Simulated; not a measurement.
# Cr2Te2, PBE +U: a self-consistent calculation at fixed positions

Program: an electronic-structure code (development build), plane waves with its own PAW datasets. The cell is a known structure type with other elements put in, at an estimated volume. It was generated, and needn't be a real material.

## Input

Lengths are in Å, energies in eV and positions fractional. Keys for the starting density, mixing and convergence are left out.

```yaml
crystal:
  lattice:
    - [5.74573907, 2.87286953, 2.87286953]
    - [2.87286953, 5.74573907, 2.87286953]
    - [2.87286953, 2.87286953, 5.74573907]
  atoms:
    - { symbol: Cr, position: [0.0, 0.0, 0.0], spin: 4.0 }
    - { symbol: Cr, position: [0.5, 0.5, 0.5], spin: 4.0 }
    - { symbol: Te, position: [0.25, 0.25, 0.25] }
    - { symbol: Te, position: [0.75, 0.75, 0.75] }
kpoints:
  mp_grid: { grid: [5, 5, 5], shift: [0.5, 0.5, 0.5] }
magnetization:
  spin_polarized: true
scf:
  occupations: { method: fermi_dirac }
hamiltonian:
  pseudopotentials: { kind: paw }
  xc: pbe
  hubbard:
    projectors: all-electron-ortho-atomic
    sites: [{ species: Cr, l: d, u_eff: 2.49 }]
basis:
  ecutwfc: 420
```

## Result

- Free energy: -20713.4735 eV per cell, -5178.3684 eV per atom (its zero depends on the PAW datasets)
- Energy extrapolated to zero smearing: -20713.4493 eV per cell
- Valence electrons: 60
- k-points at the start of the run: 19
- Spin: collinear
- Total spin moment of the cell: about 8.0 μB

Electrons near each atom are the smooth valence density's integral over a sphere (radii in Å: Cr 1.40, Te 1.40). The spheres may overlap, only waves up to 11 Å⁻¹ are summed, and the values aren't ionic charges. The spin moments are the program's own, from other spheres that don't overlap.

| Atom | Electrons | Spin moment, μB |
|---|---|---|
| Cr 1 | 12.98 | 3.93 |
| Cr 2 | 12.98 | 3.93 |
| Te 3 | 14.20 | -0.24 |
| Te 4 | 14.20 | -0.24 |

Long-wave Fourier components of the smooth valence density, as its integral over the cell times exp(-iG·r), in electrons:

| h k l | d, Å | Re | Im |
|---|---|---|---|
| 1 0 1 | 3.317 | -0.48 | 0.00 |
| 1 1 0 | 3.317 | -0.48 | 0.00 |
| 0 1 1 | 3.317 | -0.48 | 0.00 |
| 2 2 2 | 3.317 | -0.48 | 0.00 |
| 2 1 1 | 2.873 | 36.3 | 0.00 |
| 1 1 2 | 2.873 | 36.3 | 0.00 |
| 1 2 1 | 2.873 | 36.3 | 0.00 |
| 1 -1 0 | 2.031 | 25.8 | 0.00 |
| 1 0 -1 | 2.031 | 25.8 | 0.00 |
| 0 1 -1 | 2.031 | 25.8 | 0.00 |
| 3 2 3 | 2.031 | 25.9 | 0.00 |
| 3 3 2 | 2.031 | 25.9 | 0.00 |
| 2 3 3 | 2.031 | 25.9 | 0.00 |
| 2 0 0 | 1.732 | 1.68 | 0.00 |

This state isn't known to be the ground state.
